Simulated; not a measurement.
# Sr2Au2Bi2, PBE: a self-consistent calculation at fixed positions

Program: an electronic-structure code (development build), plane waves with its own PAW datasets. The cell is strained, with displaced atoms. It was generated, and needn't be a real material.

## Input

Lengths are in Å, energies in eV and positions fractional. Keys for the starting density, mixing and convergence are left out.

```yaml
crystal:
  lattice:
    - [2.364337, 4.229932, -0.027052]
    - [-2.417371, 4.260551, -0.084677]
    - [0.104279, -0.116731, 8.477268]
  atoms:
    - { symbol: Sr, position: [0.355209, 0.333106, 0.249184] }
    - { symbol: Sr, position: [0.661287, 0.657267, 0.726056] }
    - { symbol: Au, position: [0.015176, 0.967762, 0.989588] }
    - { symbol: Au, position: [0.027456, 0.928261, 0.481329] }
    - { symbol: Bi, position: [0.330372, 0.350378, 0.733558] }
    - { symbol: Bi, position: [0.693079, 0.622106, 0.257252] }
kpoints:
  mp_grid: { grid: [4, 4, 2], shift: [0.0, 0.5, 0.0] }
magnetization:
  spin_polarized: false
scf:
  occupations: { method: fermi_dirac }
  lower_state_search: "off"
hamiltonian:
  pseudopotentials: { kind: paw }
  xc: pbe
basis:
  ecutwfc: 420
```

## Result

- Free energy: -58178.6726 eV per cell, -9696.4454 eV per atom (its zero depends on the PAW datasets)
- Energy extrapolated to zero smearing: -58178.6320 eV per cell
- Valence electrons: 88
- k-points at the start of the run: 16
- Spin: not polarised

Electrons near each atom are the smooth valence density's integral over a sphere (radii in Å: Sr 1.40, Au 1.40, Bi 1.40). The spheres may overlap, only waves up to 11 Å⁻¹ are summed, and the values aren't ionic charges.

| Atom | Electrons |
|---|---|
| Sr 1 | 8.31 |
| Sr 2 | 8.28 |
| Au 3 | 17.66 |
| Au 4 | 17.71 |
| Bi 5 | 13.04 |
| Bi 6 | 13.04 |

Long-wave Fourier components of the smooth valence density, as the integral over the cell of the density times exp(-iG·r), in electrons:

| h k l | d, Å | Re | Im |
|---|---|---|---|
| 0 0 1 | 8.473 | -3.23 | -1.08 |
| 1 1 0 | 4.244 | 15.2 | 5.66 |
| 0 0 2 | 4.237 | -4.66 | 2.17 |
| 0 1 0 | 4.187 | 7.21 | 7.98 |
| 1 0 0 | 4.144 | 13.1 | -2.91 |
| 1 1 -1 | 3.836 | 8.35 | -0.92 |
| 0 1 -1 | 3.806 | -2.75 | -3.96 |
| 1 1 1 | 3.755 | -5.28 | -3.07 |
| 1 0 1 | 3.734 | 9.21 | -0.69 |
| 1 0 -1 | 3.711 | -6.59 | 2.19 |
| 0 1 1 | 3.704 | 7.80 | -2.96 |
| 1 1 -2 | 3.039 | 32.9 | -0.83 |
| 0 1 -2 | 3.030 | 39.2 | 3.33 |
| 1 0 2 | 2.974 | 33.8 | 1.73 |

This state isn't known to be the ground state.
